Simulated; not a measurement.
# Nd4Ni4, PBE: a self-consistent calculation at fixed positions

Program: an electronic-structure code (development build), plane waves with its own PAW datasets. The cell matches entry 1535732 of the Crystallography Open Database, at 0.988 times its volume per atom.

## Input

Lengths are in Å, energies in eV and positions fractional. Keys for the starting density, mixing and convergence are left out.

```yaml
crystal:
  lattice:
    - [5.362768, 0.0, 0.0]
    - [0.0, 5.362768, 0.0]
    - [0.0, 0.0, 7.58497]
  atoms:
    - { symbol: Nd, position: [0.974, 0.033, 0.25] }
    - { symbol: Nd, position: [0.026, 0.967, 0.75] }
    - { symbol: Nd, position: [0.474, 0.467, 0.75] }
    - { symbol: Nd, position: [0.526, 0.533, 0.25] }
    - { symbol: Ni, position: [0.5, 0.0, 0.0] }
    - { symbol: Ni, position: [0.5, 0.0, 0.5] }
    - { symbol: Ni, position: [0.0, 0.5, 0.0] }
    - { symbol: Ni, position: [0.0, 0.5, 0.5] }
kpoints:
  mp_grid: { grid: [4, 4, 3], shift: [0.0, 0.0, 0.0] }
magnetization:
  spin_polarized: false
scf:
  occupations: { method: fermi_dirac }
  lower_state_search: "off"
hamiltonian:
  pseudopotentials: { kind: paw }
  xc: pbe
basis:
  ecutwfc: 420
```

## Result

- Free energy: -52675.7212 eV per cell, -6584.4652 eV per atom (its zero depends on the PAW datasets)
- Energy extrapolated to zero smearing: -52674.3836 eV per cell
- Valence electrons: 128
- k-points at the start of the run: 18
- Spin: not polarised

Electrons near each atom are the smooth valence density's integral over a sphere (radii in Å: Nd 1.40, Ni 1.38). The spheres may overlap, only waves up to 11 Å⁻¹ are summed, and the values aren't ionic charges.

| Atom | Electrons |
|---|---|
| Nd 1 | 11.44 |
| Nd 2 | 11.44 |
| Nd 3 | 11.44 |
| Nd 4 | 11.44 |
| Ni 5 | 17.21 |
| Ni 6 | 17.21 |
| Ni 7 | 17.21 |
| Ni 8 | 17.21 |

Long-wave Fourier components of the smooth valence density, as the integral over the cell of the density times exp(-iG·r), in electrons:

| h k l | d, Å | Re | Im |
|---|---|---|---|
| 1 0 1 | 4.379 | 6.12 | 0.00 |
| 1 0 -1 | 4.379 | -6.12 | 0.00 |
| 0 0 2 | 3.792 | 26.7 | 0.00 |
| 1 1 0 | 3.792 | -27.9 | 0.00 |
| 1 -1 0 | 3.792 | -27.9 | 0.00 |
| 1 1 1 | 3.392 | -6.08 | 0.00 |
| 1 1 -1 | 3.392 | 6.08 | 0.00 |
| 1 -1 1 | 3.392 | 6.08 | 0.00 |
| 1 -1 -1 | 3.392 | -6.08 | 0.00 |
| 1 1 2 | 2.682 | -72.9 | 0.00 |
| 1 1 -2 | 2.682 | -72.9 | 0.00 |
| 1 -1 2 | 2.682 | -72.9 | 0.00 |
| 1 -1 -2 | 2.682 | -72.9 | 0.00 |
| 0 2 0 | 2.681 | 71.7 | 0.00 |

This state isn't known to be the ground state. Spin polarisation was switched off, and a magnetic state may lie much lower.
